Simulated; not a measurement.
# V6Pd2, r2SCAN: a self-consistent calculation at fixed positions

Program: an electronic-structure code (development build), plane waves with its own PAW datasets. The cell is strained, with displaced atoms. It was generated, and needn't be a real material.

## Input

Lengths are in Å, energies in eV and positions fractional. Keys for the starting density, mixing and convergence are left out.

```yaml
crystal:
  lattice:
    - [4.839777, 0.011131, -0.008759]
    - [0.011131, 4.831332, -0.001515]
    - [-0.008759, -0.001515, 4.825932]
  atoms:
    - { symbol: V, position: [0.227171, 0.024742, 0.52608] }
    - { symbol: V, position: [0.559902, 0.753998, 0.981282] }
    - { symbol: V, position: [0.705207, 0.991324, 0.477625] }
    - { symbol: V, position: [0.505058, 0.256097, 0.010741] }
    - { symbol: V, position: [0.001329, 0.426622, 0.742505] }
    - { symbol: V, position: [0.007465, 0.519924, 0.273972] }
    - { symbol: Pd, position: [0.985963, 0.992895, 0.980068] }
    - { symbol: Pd, position: [0.525519, 0.510389, 0.495018] }
kpoints:
  mp_grid: { grid: [4, 4, 4], shift: [0.0, 0.5, 0.0] }
magnetization:
  spin_polarized: false
scf:
  occupations: { method: fermi_dirac }
  lower_state_search: "off"
hamiltonian:
  pseudopotentials: { kind: paw }
  xc: r2scan
basis:
  ecutwfc: 500
```

## Result

- Free energy: -31473.5912 eV per cell, -3934.1989 eV per atom (its zero depends on the PAW datasets)
- Energy extrapolated to zero smearing: -31473.4312 eV per cell
- Valence electrons: 114
- k-points at the start of the run: 32
- Spin: not polarised

Electrons near each atom are the smooth valence density's integral over a sphere (radii in Å: V 1.40, Pd 1.40). The spheres may overlap, only waves up to 11 Å⁻¹ are summed, and the values aren't ionic charges.

| Atom | Electrons |
|---|---|
| V 1 | 12.43 |
| V 2 | 12.46 |
| V 3 | 12.48 |
| V 4 | 12.35 |
| V 5 | 12.55 |
| V 6 | 12.34 |
| Pd 7 | 17.74 |
| Pd 8 | 17.71 |

Long-wave Fourier components of the smooth valence density, as the integral over the cell of the density times exp(-iG·r), in electrons:

| h k l | d, Å | Re | Im |
|---|---|---|---|
| 1 0 0 | 4.840 | -0.58 | 7.13 |
| 0 1 0 | 4.831 | 0.94 | -2.89 |
| 0 0 1 | 4.826 | -2.11 | 2.32 |
| 1 1 0 | 3.427 | 1.82 | -3.44 |
| 1 0 -1 | 3.424 | 5.17 | 0.73 |
| 0 1 -1 | 3.415 | 5.36 | -2.38 |
| 0 1 1 | 3.413 | 12.9 | 3.65 |
| 1 -1 0 | 3.411 | 12.1 | 2.38 |
| 1 0 1 | 3.411 | 9.01 | 5.32 |
| 1 1 -1 | 2.798 | -6.41 | 3.37 |
| 1 1 1 | 2.790 | 10.1 | 6.47 |
| 1 -1 -1 | 2.788 | 7.06 | -1.98 |
| 1 -1 1 | 2.783 | 0.34 | 3.44 |
| 2 0 0 | 2.420 | 31.7 | -12.9 |

This state isn't known to be the ground state.
